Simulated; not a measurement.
# PbSn3, HSE06: a self-consistent calculation at fixed positions

Program: an electronic-structure code (development build), plane waves with its own PAW datasets. The cell is a known structure type with other elements put in, then strained and with its atoms displaced. It was generated, and needn't be a real material.

## Input

Lengths are in Å, energies in eV and positions fractional. Keys for the starting density, mixing and convergence are left out.

```yaml
crystal:
  lattice:
    - [4.660766, -0.070829, -0.039449]
    - [-0.070829, 4.587767, 0.019735]
    - [-0.039449, 0.019735, 4.661994]
  atoms:
    - { symbol: Pb, position: [0.000953, 0.998081, 0.989673] }
    - { symbol: Sn, position: [0.995943, 0.513057, 0.503823] }
    - { symbol: Sn, position: [0.491958, 0.982862, 0.501162] }
    - { symbol: Sn, position: [0.495919, 0.505066, 0.003936] }
kpoints:
  mp_grid: { grid: [2, 2, 2], shift: [0, 0, 0] }
magnetization:
  spin_polarized: false
scf:
  occupations: { method: fermi_dirac }
hamiltonian:
  pseudopotentials: { kind: paw }
  xc: hse06
basis:
  ecutwfc: 420
```

## Result

The hybrid ran on the mesh above. Its free energy and density were then corrected to a 4×4×4 mesh, by adding the change that a PBE run showed between the two meshes.

- Free energy: -29994.1717 eV per cell, -7498.5429 eV per atom (its zero depends on the PAW datasets)
- Valence electrons: 56
- k-points at the start of the run: 8
- Spin: not polarised

Electrons near each atom are the smooth valence density's integral over a sphere (radii in Å: Pb 1.40, Sn 1.40). The spheres may overlap, only waves up to 11 Å⁻¹ are summed, and the values aren't ionic charges.

| Atom | Electrons |
|---|---|
| Pb 1 | 12.06 |
| Sn 2 | 12.19 |
| Sn 3 | 12.19 |
| Sn 4 | 12.19 |

Long-wave Fourier components of the smooth valence density, as its integral over the cell times exp(-iG·r), in electrons:

| h k l | d, Å | Re | Im |
|---|---|---|---|
| 0 0 1 | 4.661 | -0.38 | 0.75 |
| 1 0 0 | 4.659 | -0.36 | -0.62 |
| 0 1 0 | 4.586 | -0.40 | 2.51 |
| 1 0 -1 | 3.323 | -0.57 | -0.95 |
| 1 -1 0 | 3.319 | -0.52 | -0.08 |
| 0 1 1 | 3.283 | -0.60 | -0.69 |
| 1 0 1 | 3.268 | -0.60 | 0.84 |
| 0 1 -1 | 3.256 | -0.56 | -1.88 |
| 1 1 0 | 3.219 | -0.48 | -0.88 |
| 1 -1 -1 | 2.727 | 28.9 | 0.66 |
| 1 -1 1 | 2.681 | 28.5 | 0.69 |
| 1 1 -1 | 2.656 | 28.1 | 0.71 |
| 1 1 1 | 2.642 | 28.0 | 0.74 |
| 0 0 2 | 2.331 | 24.3 | 0.01 |

This state isn't known to be the ground state.
